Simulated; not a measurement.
# CuO2Ca2Br2, r2SCAN: a self-consistent calculation at fixed positions

Program: an electronic-structure code (development build), plane waves with its own PAW datasets. The cell is strained, with displaced atoms. It was generated, and needn't be a real material.

## Input

Lengths are in Å, energies in eV and positions fractional. Keys for the starting density, mixing and convergence are left out.

```yaml
crystal:
  lattice:
    - [0.10131, 3.976851, 0.065974]
    - [3.813882, 0.10131, -0.058527]
    - [2.087971, 1.892116, -8.917377]
  atoms:
    - { symbol: Cu, position: [0.010185, 0.01629, 0.99052] }
    - { symbol: O, position: [0.492076, 0.015313, 0.994053] }
    - { symbol: O, position: [0.999427, 0.502943, 0.001988] }
    - { symbol: Ca, position: [0.410746, 0.416708, 0.189046] }
    - { symbol: Ca, position: [0.582601, 0.587688, 0.821875] }
    - { symbol: Br, position: [0.18299, 0.156057, 0.669787] }
    - { symbol: Br, position: [0.826542, 0.838768, 0.336139] }
kpoints:
  mp_grid: { grid: [5, 5, 2], shift: [0.0, 0.0, 0.5] }
magnetization:
  spin_polarized: true
scf:
  occupations: { method: fermi_dirac }
hamiltonian:
  pseudopotentials: { kind: paw }
  xc: r2scan
basis:
  ecutwfc: 500
```

## Result

- Free energy: -17007.0397 eV per cell, -2429.5771 eV per atom (its zero depends on the PAW datasets)
- Energy extrapolated to zero smearing: -17007.0303 eV per cell
- Valence electrons: 65
- k-points at the start of the run: 25
- Spin: collinear, with every site's spin moment under 0.01 μB

Electrons near each atom are the smooth valence density's integral over a sphere (radii in Å: Cu 1.40, O 0.95, Ca 1.40, Br 1.40). The spheres may overlap, only waves up to 11 Å⁻¹ are summed, and the values aren't ionic charges.

| Atom | Electrons |
|---|---|
| Cu 1 | 19.19 |
| O 2 | 5.70 |
| O 3 | 5.71 |
| Ca 4 | 8.37 |
| Ca 5 | 8.45 |
| Br 6 | 6.15 |
| Br 7 | 6.16 |

Long-wave Fourier components of the smooth valence density, as its integral over the cell times exp(-iG·r), in electrons:

| h k l | d, Å | Re | Im |
|---|---|---|---|
| 0 0 1 | 8.914 | 31.0 | 1.12 |
| 0 0 2 | 4.457 | 12.8 | 3.08 |
| 1 0 0 | 3.905 | 8.06 | -1.60 |
| 1 0 1 | 3.848 | 9.70 | -0.67 |
| 0 1 1 | 3.749 | 8.71 | -0.31 |
| 0 1 0 | 3.701 | 8.72 | -1.77 |
| 1 0 -1 | 3.355 | 9.41 | -1.66 |
| 0 1 2 | 3.253 | 10.6 | 0.29 |
| 1 0 2 | 3.251 | 10.6 | 0.45 |
| 0 1 -1 | 3.162 | 9.52 | -3.18 |
| 0 0 3 | 2.971 | 18.2 | 3.68 |
| 1 1 1 | 2.824 | 21.0 | -1.80 |
| 1 0 -2 | 2.699 | 25.8 | -1.37 |
| 1 1 0 | 2.693 | 7.69 | -1.97 |

This state isn't known to be the ground state.
